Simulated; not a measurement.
# Te4In2Ag2, a composed functional: a self-consistent calculation at fixed positions

Program: an electronic-structure code (development build), plane waves with its own PAW datasets. The cell is strained, with displaced atoms. It was generated, and needn't be a real material.

## Input

Lengths are in Å, energies in eV and positions fractional. Keys for the starting density, mixing and convergence are left out.

```yaml
crystal:
  lattice:
    - [0.034697, 6.631575, 0.03738]
    - [6.568822, 0.034697, -0.075514]
    - [3.375788, 3.296492, -6.495118]
  atoms:
    - { symbol: Te, position: [0.355318, 0.387322, 0.756398] }
    - { symbol: Te, position: [0.629144, 0.128759, 0.243098] }
    - { symbol: Te, position: [0.875045, 0.866343, 0.744369] }
    - { symbol: Te, position: [0.118182, 0.62222, 0.251121] }
    - { symbol: In, position: [0.486369, 0.491018, 0.008348] }
    - { symbol: In, position: [0.230911, 0.769935, 0.492428] }
    - { symbol: Ag, position: [0.993795, 0.005826, 0.012049] }
    - { symbol: Ag, position: [0.758984, 0.242843, 0.492309] }
kpoints:
  mp_grid: { grid: [3, 3, 3], shift: [0.5, 0.0, 0.5] }
magnetization:
  spin_polarized: false
scf:
  occupations: { method: fermi_dirac, width: 0.0893 }
  lower_state_search: "off"
hamiltonian:
  pseudopotentials: { kind: paw }
  xc: { exchange: r2scan, correlation: pbe }
basis:
  ecutwfc: 500
```

## Result

- Free energy: -54410.4469 eV per cell, -6801.3059 eV per atom (its zero depends on the PAW datasets)
- Energy extrapolated to zero smearing: -54410.4469 eV per cell
- Valence electrons: 128
- k-points at the start of the run: 14
- Spin: not polarised

Electrons near each atom are the smooth valence density's integral over a sphere (radii in Å: Te 1.40, In 1.40, Ag 1.40). The spheres may overlap, only waves up to 11 Å⁻¹ are summed, and the values aren't ionic charges.

| Atom | Electrons |
|---|---|
| Te 1 | 14.12 |
| Te 2 | 14.15 |
| Te 3 | 14.16 |
| Te 4 | 14.15 |
| In 5 | 11.35 |
| In 6 | 11.37 |
| Ag 7 | 18.00 |
| Ag 8 | 17.98 |

Long-wave Fourier components of the smooth valence density, as its integral over the cell times exp(-iG·r), in electrons:

| h k l | d, Å | Re | Im |
|---|---|---|---|
| 0 0 1 | 6.474 | 0.54 | -3.20 |
| 1 0 0 | 5.930 | 10.2 | 5.35 |
| 0 1 1 | 5.912 | 1.58 | 1.98 |
| 1 0 1 | 5.875 | 4.72 | -6.85 |
| 0 1 0 | 5.803 | 6.47 | -6.43 |
| 1 1 1 | 4.691 | -0.05 | -1.88 |
| 1 -1 0 | 4.641 | 0.07 | 2.20 |
| 1 -1 -1 | 3.816 | 48.0 | -42.2 |
| 1 1 2 | 3.814 | 48.7 | -44.7 |
| 1 1 0 | 3.784 | 45.5 | 45.8 |
| 1 -1 1 | 3.729 | 43.9 | 45.7 |
| 0 1 2 | 3.646 | 9.39 | -10.5 |
| 1 0 -1 | 3.637 | 1.17 | -5.88 |
| 1 0 2 | 3.599 | 7.28 | 4.43 |

This state isn't known to be the ground state.
